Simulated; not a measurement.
# Pb2Br2F2, a composed functional: a self-consistent calculation at fixed positions

Program: an electronic-structure code (development build), plane waves with its own PAW datasets. The cell is strained, with displaced atoms. It was generated, and needn't be a real material.

## Input

Lengths are in Å, energies in eV and positions fractional. Keys for the starting density, mixing and convergence are left out.

```yaml
crystal:
  lattice:
    - [4.228001, -0.00332, -0.00861]
    - [-0.00332, 4.199037, -0.043609]
    - [-0.015634, -0.079184, 7.538956]
  atoms:
    - { symbol: Pb, position: [0.957909, 0.426534, 0.173203] }
    - { symbol: Pb, position: [0.545454, 0.046284, 0.794862] }
    - { symbol: Br, position: [0.989261, 0.501795, 0.622328] }
    - { symbol: Br, position: [0.496275, 0.021749, 0.36307] }
    - { symbol: F, position: [0.502102, 0.476225, 0.994236] }
    - { symbol: F, position: [0.00166, 0.024232, 0.976758] }
kpoints:
  mp_grid: { grid: [4, 4, 3], shift: [0.0, 0.0, 0.0] }
magnetization:
  spin_polarized: false
scf:
  occupations: { method: fermi_dirac }
  lower_state_search: "off"
hamiltonian:
  pseudopotentials: { kind: paw }
  xc: { exchange: { rpw86: 0.61, rpbe: 0.39 }, correlation: pbe }
basis:
  ecutwfc: 420
```

## Result

- Free energy: -31171.5051 eV per cell, -5195.2509 eV per atom (its zero depends on the PAW datasets)
- Energy extrapolated to zero smearing: -31171.5051 eV per cell
- Valence electrons: 56
- k-points at the start of the run: 26
- Spin: not polarised

Electrons near each atom are the smooth valence density's integral over a sphere (radii in Å: Pb 1.40, Br 1.40, F 0.96). The spheres may overlap, only waves up to 11 Å⁻¹ are summed, and the values aren't ionic charges.

| Atom | Electrons |
|---|---|
| Pb 1 | 11.82 |
| Pb 2 | 11.79 |
| Br 3 | 6.08 |
| Br 4 | 6.08 |
| F 5 | 6.70 |
| F 6 | 6.71 |

Long-wave Fourier components of the smooth valence density, as its integral over the cell times exp(-iG·r), in electrons:

| h k l | d, Å | Re | Im |
|---|---|---|---|
| 0 0 1 | 7.538 | 14.1 | 1.76 |
| 1 0 0 | 4.228 | 0.04 | 5.46 |
| 0 1 0 | 4.198 | 0.52 | -9.46 |
| 0 0 2 | 3.769 | -1.52 | -0.46 |
| 0 1 -1 | 3.701 | 0.23 | -14.2 |
| 1 0 -1 | 3.694 | 1.88 | 11.0 |
| 1 0 1 | 3.681 | 0.69 | -7.77 |
| 0 1 1 | 3.636 | -2.40 | 6.17 |
| 1 -1 0 | 2.982 | -9.47 | 0.60 |
| 1 1 0 | 2.977 | -6.58 | -0.86 |
| 0 1 -2 | 2.834 | -1.97 | -13.0 |
| 1 0 -2 | 2.819 | 1.37 | 10.3 |
| 1 0 2 | 2.808 | 2.74 | -15.5 |
| 1 1 -1 | 2.785 | 16.9 | -1.40 |

This state isn't known to be the ground state.
